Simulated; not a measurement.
# Bi2Pd2Sr, r2SCAN with spin-orbit coupling: a self-consistent calculation at fixed positions

Program: an electronic-structure code (development build), plane waves with its own PAW datasets. The cell is a known structure type with other elements put in, at an estimated volume. It was generated, and needn't be a real material.

## Input

Lengths are in Å, energies in eV and positions fractional. Keys for the starting density, mixing and convergence are left out.

```yaml
crystal:
  lattice:
    - [2.404888, 4.165385, 0.0]
    - [-2.404888, 4.165385, 0.0]
    - [0.0, 0.0, 8.135053]
  atoms:
    - { symbol: Bi, position: [0.3333, 0.3334, 0.2641] }
    - { symbol: Bi, position: [0.6667, 0.6666, 0.7359] }
    - { symbol: Pd, position: [0.3333, 0.3334, 0.6274] }
    - { symbol: Pd, position: [0.6667, 0.6666, 0.3726] }
    - { symbol: Sr, position: [0.0, 0.0, 0.0] }
kpoints:
  mp_grid: { grid: [4, 4, 3], shift: [0.0, 0.0, 0.0] }
magnetization:
  noncollinear: true
  spin_orbit: true
scf:
  occupations: { method: fermi_dirac }
hamiltonian:
  pseudopotentials: { kind: paw_fr }
  xc: r2scan
basis:
  ecutwfc: 500
```

## Result

- Free energy: -42263.8231 eV per cell, -8452.7646 eV per atom (its zero depends on the PAW datasets)
- Energy extrapolated to zero smearing: -42263.7635 eV per cell
- Valence electrons: 76
- k-points at the start of the run: 17
- Spin: spinor wavefunctions, with every site's spin moment under 0.01 μB

Electrons near each atom are the smooth valence density's integral over a sphere (radii in Å: Bi 1.40, Pd 1.40, Sr 1.40). The spheres may overlap, only waves up to 11 Å⁻¹ are summed, and the values aren't ionic charges.

| Atom | Electrons |
|---|---|
| Bi 1 | 12.89 |
| Bi 2 | 12.89 |
| Pd 3 | 17.05 |
| Pd 4 | 17.05 |
| Sr 5 | 7.95 |

Long-wave Fourier components of the smooth valence density, as its integral over the cell times exp(-iG·r), in electrons:

| h k l | d, Å | Re | Im |
|---|---|---|---|
| 0 0 1 | 8.135 | -17.4 | 0.00 |
| 0 1 0 | 4.165 | -18.5 | 0.00 |
| 1 1 0 | 4.165 | -18.5 | 0.00 |
| 1 0 0 | 4.165 | -18.5 | 0.00 |
| 0 0 2 | 4.067 | -15.1 | 0.00 |
| 0 1 1 | 3.708 | 15.9 | 0.00 |
| 0 1 -1 | 3.708 | 15.6 | 0.00 |
| 1 0 1 | 3.708 | 15.9 | 0.00 |
| 1 0 -1 | 3.708 | 15.6 | 0.00 |
| 1 1 1 | 3.708 | 15.6 | 0.00 |
| 1 1 -1 | 3.708 | 15.9 | 0.00 |
| 0 1 2 | 2.910 | -5.03 | 0.00 |
| 0 1 -2 | 2.910 | 29.7 | 0.00 |
| 1 0 2 | 2.910 | -5.05 | 0.00 |

This state isn't known to be the ground state.
